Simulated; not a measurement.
# Re4Te4Pd6, a composed functional: a self-consistent calculation at fixed positions

Program: an electronic-structure code (development build), plane waves with its own PAW datasets. The cell is a known structure type with other elements put in, then strained and with its atoms displaced. It was generated, and needn't be a real material.

## Input

Lengths are in Å, energies in eV and positions fractional. Keys for the starting density, mixing and convergence are left out.

```yaml
crystal:
  lattice:
    - [8.181814, 0.092882, 0.14488]
    - [0.06414, 5.536902, -0.12539]
    - [0.106437, -0.133397, 5.928039]
  atoms:
    - { symbol: Re, position: [0.248315, 0.757664, 0.794818] }
    - { symbol: Re, position: [0.750656, 0.261456, 0.188065] }
    - { symbol: Re, position: [0.249436, 0.244985, 0.247708] }
    - { symbol: Re, position: [0.75043, 0.754191, 0.739188] }
    - { symbol: Te, position: [0.948828, 0.247185, 0.667139] }
    - { symbol: Te, position: [0.546642, 0.254622, 0.667708] }
    - { symbol: Te, position: [0.449951, 0.744882, 0.335488] }
    - { symbol: Te, position: [0.042396, 0.74631, 0.337998] }
    - { symbol: Pd, position: [0.250306, 0.256039, 0.778648] }
    - { symbol: Pd, position: [0.749006, 0.742736, 0.217018] }
    - { symbol: Pd, position: [0.996792, 0.993785, 0.000412] }
    - { symbol: Pd, position: [0.498184, 0.497234, 0.007079] }
    - { symbol: Pd, position: [0.505114, 0.999556, 0.00658] }
    - { symbol: Pd, position: [0.004035, 0.494621, 0.011021] }
kpoints:
  mp_grid: { grid: [3, 3, 3], shift: [0.5, 0.0, 0.0] }
magnetization:
  spin_polarized: false
scf:
  occupations: { method: gaussian, width: 0.0135 }
  lower_state_search: "off"
hamiltonian:
  pseudopotentials: { kind: paw }
  xc:
    exchange: { pbe: { weight: 1.0, kappa: 1.096, mu: 0.1905 } }
    correlation: lda
basis:
  ecutwfc: 420
```

## Result

- Free energy: -113755.0280 eV per cell, -8125.3591 eV per atom (its zero depends on the PAW datasets)
- Energy extrapolated to zero smearing: -113755.0260 eV per cell
- Valence electrons: 232
- k-points at the start of the run: 14
- Spin: not polarised

Electrons near each atom are the smooth valence density's integral over a sphere (radii in Å: Re 1.40, Te 1.40, Pd 1.40). The spheres may overlap, only waves up to 11 Å⁻¹ are summed, and the values aren't ionic charges.

| Atom | Electrons |
|---|---|
| Re 1 | 13.34 |
| Re 2 | 13.40 |
| Re 3 | 13.23 |
| Re 4 | 13.21 |
| Te 5 | 14.26 |
| Te 6 | 14.33 |
| Te 7 | 14.36 |
| Te 8 | 14.34 |
| Pd 9 | 17.61 |
| Pd 10 | 17.64 |
| Pd 11 | 17.71 |
| Pd 12 | 17.86 |
| Pd 13 | 17.69 |
| Pd 14 | 17.82 |

Long-wave Fourier components of the smooth valence density, as its integral over the cell times exp(-iG·r), in electrons:

| h k l | d, Å | Re | Im |
|---|---|---|---|
| 1 0 0 | 8.176 | 0.22 | 0.73 |
| 0 0 1 | 5.921 | 50.0 | -1.64 |
| 0 1 0 | 5.532 | -1.77 | -0.13 |
| 1 0 1 | 4.881 | 15.2 | 0.98 |
| 1 0 -1 | 4.714 | -15.5 | 0.63 |
| 1 1 0 | 4.634 | -14.5 | 0.52 |
| 1 -1 0 | 4.531 | 15.7 | -0.63 |
| 0 1 -1 | 4.137 | -26.4 | -4.94 |
| 2 0 0 | 4.088 | 23.9 | 0.47 |
| 0 1 1 | 3.953 | 26.1 | 0.45 |
| 1 -1 1 | 3.703 | 3.14 | 1.13 |
| 1 1 -1 | 3.681 | -2.87 | -1.20 |
| 1 1 1 | 3.618 | -6.88 | 2.56 |
| 1 -1 -1 | 3.502 | 5.54 | 0.12 |

This state isn't known to be the ground state.
